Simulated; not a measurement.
# Tl3Sm3Mg3, PBEsol: a self-consistent calculation at fixed positions

Program: an electronic-structure code (development build), plane waves with its own PAW datasets. The cell matches entry 7222794 of the Crystallography Open Database, at 1.007 times its volume per atom.

## Input

Lengths are in Å, energies in eV and positions fractional. Keys for the starting density, mixing and convergence are left out.

```yaml
crystal:
  lattice:
    - [3.810325, 6.599675, 0.0]
    - [-3.810325, 6.599675, 0.0]
    - [0.0, 0.0, 4.670116]
  atoms:
    - { symbol: Tl, position: [0.3333, 0.3334, 0.5] }
    - { symbol: Tl, position: [0.6667, 0.6666, 0.5] }
    - { symbol: Tl, position: [0.0, 0.0, 0.0] }
    - { symbol: Sm, position: [0.57295, 0.42705, 0.0] }
    - { symbol: Sm, position: [0.42705, 0.0, 0.0] }
    - { symbol: Sm, position: [0.0, 0.57295, 0.0] }
    - { symbol: Mg, position: [0.2437, 0.7563, 0.5] }
    - { symbol: Mg, position: [0.7563, 0.0, 0.5] }
    - { symbol: Mg, position: [0.0, 0.2437, 0.5] }
kpoints:
  mp_grid: { grid: [3, 3, 4], shift: [0.0, 0.0, 0.0] }
magnetization:
  spin_polarized: false
scf:
  occupations: { method: fermi_dirac }
  lower_state_search: "off"
hamiltonian:
  pseudopotentials: { kind: paw }
  xc: pbesol
basis:
  ecutwfc: 420
```

## Result

- Free energy: -64047.5589 eV per cell, -7116.3954 eV per atom (its zero depends on the PAW datasets)
- Energy extrapolated to zero smearing: -64046.2741 eV per cell
- Valence electrons: 117
- k-points at the start of the run: 12
- Spin: not polarised

Electrons near each atom are the smooth valence density's integral over a sphere (radii in Å: Tl 1.40, Sm 1.40, Mg 1.40). The spheres may overlap, only waves up to 11 Å⁻¹ are summed, and the values aren't ionic charges.

| Atom | Electrons |
|---|---|
| Tl 1 | 11.51 |
| Tl 2 | 11.51 |
| Tl 3 | 11.48 |
| Sm 4 | 13.67 |
| Sm 5 | 13.67 |
| Sm 6 | 13.67 |
| Mg 7 | 8.94 |
| Mg 8 | 8.94 |
| Mg 9 | 8.94 |

Long-wave Fourier components of the smooth valence density, as its integral over the cell times exp(-iG·r), in electrons:

| h k l | d, Å | Re | Im |
|---|---|---|---|
| 0 1 0 | 6.600 | -1.13 | 0.00 |
| 1 1 0 | 6.600 | -1.12 | 0.00 |
| 1 0 0 | 6.600 | -1.12 | 0.00 |
| 0 0 1 | 4.670 | 0.87 | 0.00 |
| 0 1 1 | 3.812 | 0.50 | 0.00 |
| 0 1 -1 | 3.812 | 0.50 | 0.00 |
| 1 0 1 | 3.812 | 0.49 | 0.00 |
| 1 0 -1 | 3.812 | 0.49 | 0.00 |
| 1 1 1 | 3.812 | 0.49 | 0.00 |
| 1 1 -1 | 3.812 | 0.49 | 0.00 |
| 1 2 0 | 3.810 | 6.34 | -2.69 |
| 1 -1 0 | 3.810 | 6.34 | -2.69 |
| 2 1 0 | 3.810 | 6.34 | 2.69 |
| 0 2 0 | 3.300 | 13.5 | 0.00 |

This state isn't known to be the ground state.
